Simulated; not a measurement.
# AsCH3, BLYP: a self-consistent calculation at fixed positions

Program: an electronic-structure code (development build), plane waves with its own PAW datasets. The system is an isolated atom, molecule or cluster in a periodic box.

## Input

Lengths are in Å, energies in eV and positions fractional. Keys for the starting density, mixing and convergence are left out.

```yaml
crystal:
  lattice:
    - [11.080548, 0.0, 0.0]
    - [0.0, 12.07473, 0.0]
    - [0.0, 0.0, 11.694917]
  atoms:
    - { symbol: As, position: [0.50728405, 0.413090969, 0.497886594] }
    - { symbol: C, position: [0.474412489, 0.546657, 0.527255271] }
    - { symbol: H, position: [0.580752675, 0.384728281, 0.397223021] }
    - { symbol: H, position: [0.502472153, 0.615271719, 0.475822554] }
    - { symbol: H, position: [0.419247325, 0.567155468, 0.602776979] }
kpoints:
  mp_grid: { grid: [1, 1, 1], shift: [0.0, 0.0, 0.0] }
magnetization:
  spin_polarized: false
scf:
  occupations: { method: fermi_dirac }
  lower_state_search: "off"
hamiltonian:
  pseudopotentials: { kind: paw }
  xc: blyp
basis:
  ecutwfc: 420
```

## Result

- Free energy: -5164.5246 eV per cell, -1032.9049 eV per atom (its zero depends on the PAW datasets)
- Energy extrapolated to zero smearing: -5164.5246 eV per cell
- Valence electrons: 22
- k-points at the start of the run: 1
- Spin: not polarised

Electrons near each atom are the smooth valence density's integral over a sphere (radii in Å: As 1.40, C 1.06, H 0.66). The spheres may overlap, only waves up to 11 Å⁻¹ are summed, and the values aren't ionic charges.

| Atom | Electrons |
|---|---|
| As 1 | 14.66 |
| C 2 | 4.37 |
| H 3 | 0.74 |
| H 4 | 0.89 |
| H 5 | 0.85 |

Long-wave Fourier components of the smooth valence density, as its integral over the cell times exp(-iG·r), in electrons:

| h k l | d, Å | Re | Im |
|---|---|---|---|
| 0 1 0 | 12.075 | -18.5 | -6.11 |
| 0 0 1 | 11.695 | -20.8 | 0.36 |
| 1 0 0 | 11.081 | -20.9 | 0.05 |
| 0 1 1 | 8.401 | 16.8 | 5.45 |
| 0 1 -1 | 8.401 | 18.2 | 6.31 |
| 1 1 0 | 8.164 | 18.5 | 5.96 |
| 1 -1 0 | 8.164 | 16.6 | -5.81 |
| 1 0 1 | 8.044 | 20.5 | -0.38 |
| 1 0 -1 | 8.044 | 19.2 | 0.31 |
| 1 1 1 | 6.694 | -17.4 | -5.41 |
| 1 1 -1 | 6.694 | -17.6 | -6.09 |
| 1 -1 1 | 6.694 | -17.0 | 6.09 |
| 1 -1 -1 | 6.694 | -14.7 | 5.13 |
| 0 2 0 | 6.037 | 9.86 | 9.29 |

This state isn't known to be the ground state.
